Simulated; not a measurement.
# InKMn2Cl6, r2SCAN: a self-consistent calculation at fixed positions

Program: an electronic-structure code (development build), plane waves with its own PAW datasets. The cell is a slab in vacuum. It was generated, and needn't be a real material.

## Input

Lengths are in Å, energies in eV and positions fractional. Keys for the starting density, mixing and convergence are left out.

```yaml
crystal:
  lattice:
    - [6.895631, 0.0, 0.0]
    - [0.300908, -9.22144, 0.0]
    - [0.0, 0.0, 10.845064]
  atoms:
    - { symbol: In, position: [0.916073, 0.112184, 0.08963] }
    - { symbol: K, position: [0.900803, 0.614793, 0.067349] }
    - { symbol: Mn, position: [0.382287, 0.34753, 0.077085] }
    - { symbol: Mn, position: [0.385618, 0.869191, 0.083661] }
    - { symbol: Cl, position: [0.145096, 0.092988, 0.213249] }
    - { symbol: Cl, position: [0.17653, 0.602757, 0.222833] }
    - { symbol: Cl, position: [0.886782, 0.314281, 0.052176] }
    - { symbol: Cl, position: [0.884137, 0.900828, 0.064806] }
    - { symbol: Cl, position: [0.602026, 0.620073, 0.244955] }
    - { symbol: Cl, position: [0.657265, 0.120702, 0.212265] }
kpoints:
  mp_grid: { grid: [3, 2, 1], shift: [0.5, 0.5, 0.0] }
magnetization:
  spin_polarized: false
scf:
  occupations: { method: fermi_dirac }
  lower_state_search: "off"
hamiltonian:
  pseudopotentials: { kind: paw }
  xc: r2scan
basis:
  ecutwfc: 500
```

## Result

- Free energy: -21453.6644 eV per cell, -2145.3664 eV per atom (its zero depends on the PAW datasets)
- Energy extrapolated to zero smearing: -21453.5934 eV per cell
- Valence electrons: 94
- k-points at the start of the run: 3
- Spin: not polarised

Electrons near each atom are the smooth valence density's integral over a sphere (radii in Å: In 1.40, K 1.40, Mn 1.40, Cl 1.28). The spheres may overlap, only waves up to 11 Å⁻¹ are summed, and the values aren't ionic charges.

| Atom | Electrons |
|---|---|
| In 1 | 13.08 |
| K 2 | 8.00 |
| Mn 3 | 13.62 |
| Mn 4 | 13.62 |
| Cl 5 | 6.44 |
| Cl 6 | 6.18 |
| Cl 7 | 6.70 |
| Cl 8 | 6.59 |
| Cl 9 | 6.14 |
| Cl 10 | 6.34 |

Long-wave Fourier components of the smooth valence density, as its integral over the cell times exp(-iG·r), in electrons:

| h k l | d, Å | Re | Im |
|---|---|---|---|
| 0 0 1 | 10.845 | 59.7 | -55.4 |
| 0 1 0 | 9.221 | 7.13 | -5.20 |
| 0 1 1 | 7.025 | 4.97 | -10.1 |
| 0 1 -1 | 7.025 | 8.39 | -1.70 |
| 1 0 0 | 6.892 | 3.08 | -1.33 |
| 1 0 1 | 5.817 | 2.25 | 0.36 |
| 1 0 -1 | 5.817 | 7.15 | -1.18 |
| 1 1 0 | 5.609 | 7.68 | -1.14 |
| 1 -1 0 | 5.436 | 2.59 | 7.28 |
| 0 0 2 | 5.423 | 9.95 | -52.1 |
| 1 1 1 | 4.982 | 2.71 | -5.79 |
| 1 1 -1 | 4.982 | 4.47 | 5.90 |
| 1 -1 1 | 4.860 | 6.29 | 2.13 |
| 1 -1 -1 | 4.860 | -4.15 | 5.34 |

This state isn't known to be the ground state.
